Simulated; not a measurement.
# LaGe2, PBEsol: a self-consistent calculation at fixed positions

Program: an electronic-structure code (development build), plane waves with its own PAW datasets. The cell is a known structure type with other elements put in, at an estimated volume. It was generated, and needn't be a real material.

## Input

Lengths are in Å, energies in eV and positions fractional. Keys for the starting density, mixing and convergence are left out.

```yaml
crystal:
  lattice:
    - [0.0, 3.197777, 3.197777]
    - [3.197777, 0.0, 3.197777]
    - [3.197777, 3.197777, 0.0]
  atoms:
    - { symbol: La, position: [0.0, 0.0, 0.0] }
    - { symbol: Ge, position: [0.25, 0.25, 0.25] }
    - { symbol: Ge, position: [0.75, 0.75, 0.75] }
kpoints:
  mp_grid: { grid: [5, 5, 5], shift: [0.0, 0.0, 0.0] }
magnetization:
  spin_polarized: false
scf:
  occupations: { method: fermi_dirac }
  lower_state_search: "off"
hamiltonian:
  pseudopotentials: { kind: paw }
  xc: pbesol
basis:
  ecutwfc: 420
```

## Result

- Free energy: -14667.6986 eV per cell, -4889.2329 eV per atom (its zero depends on the PAW datasets)
- Energy extrapolated to zero smearing: -14667.6602 eV per cell
- Valence electrons: 39
- k-points at the start of the run: 10
- Spin: not polarised

Electrons near each atom are the smooth valence density's integral over a sphere (radii in Å: La 1.40, Ge 1.40). The spheres may overlap, only waves up to 11 Å⁻¹ are summed, and the values aren't ionic charges.

| Atom | Electrons |
|---|---|
| La 1 | 8.65 |
| Ge 2 | 13.06 |
| Ge 3 | 13.06 |

Long-wave Fourier components of the smooth valence density, as its integral over the cell times exp(-iG·r), in electrons:

| h k l | d, Å | Re | Im |
|---|---|---|---|
| 0 1 0 | 3.692 | 5.46 | 0.00 |
| 1 0 0 | 3.692 | 5.46 | 0.00 |
| 1 1 1 | 3.692 | 5.46 | 0.00 |
| 0 0 1 | 3.692 | 5.46 | 0.00 |
| 0 1 1 | 3.198 | -15.5 | 0.00 |
| 1 0 1 | 3.198 | -15.5 | 0.00 |
| 1 1 0 | 3.198 | -15.5 | 0.00 |
| 1 2 1 | 2.261 | 18.1 | 0.00 |
| 2 1 1 | 2.261 | 18.1 | 0.00 |
| 0 1 -1 | 2.261 | 18.1 | 0.00 |
| 1 0 -1 | 2.261 | 18.1 | 0.00 |
| 1 1 2 | 2.261 | 18.1 | 0.00 |
| 1 -1 0 | 2.261 | 18.1 | 0.00 |
| 0 2 1 | 1.928 | 1.17 | 0.00 |

This state isn't known to be the ground state.
